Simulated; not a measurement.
# Zn2Te2, PBEsol: a self-consistent calculation at fixed positions

Program: an electronic-structure code (development build), plane waves with its own PAW datasets. The cell is strained, with displaced atoms. It was generated, and needn't be a real material.

## Input

Lengths are in Å, energies in eV and positions fractional. Keys for the starting density, mixing and convergence are left out.

```yaml
crystal:
  lattice:
    - [-3.044556, 0.008883, 3.059036]
    - [3.01505, -0.02537, 3.02953]
    - [-0.034253, 6.093214, -0.016488]
  atoms:
    - { symbol: Zn, position: [0.940001, 0.992593, 0.985403] }
    - { symbol: Zn, position: [0.495552, 0.524074, 0.52389] }
    - { symbol: Te, position: [0.00709, 0.53044, 0.265065] }
    - { symbol: Te, position: [0.483439, 0.026368, 0.752868] }
kpoints:
  mp_grid: { grid: [4, 4, 3], shift: [0.0, 0.5, 0.0] }
magnetization:
  spin_polarized: false
scf:
  occupations: { method: fermi_dirac, width: 0.0216 }
  lower_state_search: "off"
hamiltonian:
  pseudopotentials: { kind: paw }
  xc: pbesol
basis:
  ecutwfc: 420
```

## Result

- Free energy: -20366.1713 eV per cell, -5091.5428 eV per atom (its zero depends on the PAW datasets)
- Energy extrapolated to zero smearing: -20366.1713 eV per cell
- Valence electrons: 56
- k-points at the start of the run: 24
- Spin: not polarised

Electrons near each atom are the smooth valence density's integral over a sphere (radii in Å: Zn 1.40, Te 1.40). The spheres may overlap, only waves up to 11 Å⁻¹ are summed, and the values aren't ionic charges.

| Atom | Electrons |
|---|---|
| Zn 1 | 11.27 |
| Zn 2 | 11.33 |
| Te 3 | 14.18 |
| Te 4 | 14.30 |

Long-wave Fourier components of the smooth valence density, as the integral over the cell of the density times exp(-iG·r), in electrons:

| h k l | d, Å | Re | Im |
|---|---|---|---|
| 0 0 1 | 6.093 | -0.98 | 2.59 |
| 1 0 0 | 4.316 | -0.63 | 1.57 |
| 0 1 0 | 4.274 | 0.15 | 2.24 |
| 1 0 1 | 3.529 | 16.6 | -18.2 |
| 0 1 -1 | 3.519 | 15.6 | -21.6 |
| 1 0 -1 | 3.515 | 15.8 | 25.4 |
| 0 1 1 | 3.480 | 22.5 | 19.1 |
| 0 0 2 | 3.046 | -2.45 | 1.17 |
| 1 1 0 | 3.044 | -2.62 | 5.25 |
| 1 -1 0 | 3.030 | -2.20 | 0.35 |
| 1 1 -1 | 2.729 | -1.27 | 2.47 |
| 1 -1 1 | 2.725 | 0.97 | 3.27 |
| 1 1 1 | 2.717 | 1.34 | 5.62 |
| 1 -1 -1 | 2.701 | -0.16 | -0.78 |

This state isn't known to be the ground state.
